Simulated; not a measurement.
# Cs2, PBE: a self-consistent calculation at fixed positions

Program: an electronic-structure code (development build), plane waves with its own PAW datasets. The system is an isolated atom, molecule or cluster in a periodic box.

## Input

Lengths are in Å, energies in eV and positions fractional. Keys for the starting density, mixing and convergence are left out.

```yaml
crystal:
  lattice:
    - [11.314885, 0.0, 0.0]
    - [0.0, 10.706434, 0.0]
    - [0.0, 0.0, 11.784435]
  atoms:
    - { symbol: Cs, position: [0.349573286, 0.393425492, 0.356886367], spin: 1.0 }
    - { symbol: Cs, position: [0.650426714, 0.606574508, 0.643113633], spin: 1.0 }
kpoints:
  mp_grid: { grid: [1, 1, 1], shift: [0.0, 0.0, 0.0] }
magnetization:
  spin_polarized: true
scf:
  occupations: { method: gaussian, width: 0.1093 }
hamiltonian:
  pseudopotentials: { kind: paw }
  xc: pbe
basis:
  ecutwfc: 420
```

## Result

- Free energy: -11340.7826 eV per cell, -5670.3913 eV per atom (its zero depends on the PAW datasets)
- Energy extrapolated to zero smearing: -11340.7826 eV per cell
- Valence electrons: 18
- k-points at the start of the run: 1
- Spin: collinear, with every site's spin moment under 0.01 μB

Electrons near each atom are the smooth valence density's integral over a sphere (radii in Å: Cs 1.40). The spheres may overlap, only waves up to 11 Å⁻¹ are summed, and the values aren't ionic charges.

| Atom | Electrons |
|---|---|
| Cs 1 | 6.65 |
| Cs 2 | 6.65 |

Long-wave Fourier components of the smooth valence density, as its integral over the cell times exp(-iG·r), in electrons:

| h k l | d, Å | Re | Im |
|---|---|---|---|
| 0 0 1 | 11.784 | -10.2 | 0.00 |
| 1 0 0 | 11.315 | -9.55 | 0.00 |
| 0 1 0 | 10.706 | -12.6 | 0.00 |
| 1 0 1 | 8.162 | -3.69 | 0.00 |
| 1 0 -1 | 8.162 | 14.7 | 0.00 |
| 0 1 1 | 7.924 | 0.25 | 0.00 |
| 0 1 -1 | 7.924 | 14.2 | 0.00 |
| 1 1 0 | 7.777 | -0.43 | 0.00 |
| 1 -1 0 | 7.777 | 13.9 | 0.00 |
| 1 1 1 | 6.491 | 10.6 | 0.00 |
| 1 1 -1 | 6.491 | -10.1 | 0.00 |
| 1 -1 1 | 6.491 | -5.22 | 0.00 |
| 1 -1 -1 | 6.491 | -10.9 | 0.00 |
| 0 0 2 | 5.892 | -2.74 | 0.00 |

This state isn't known to be the ground state.
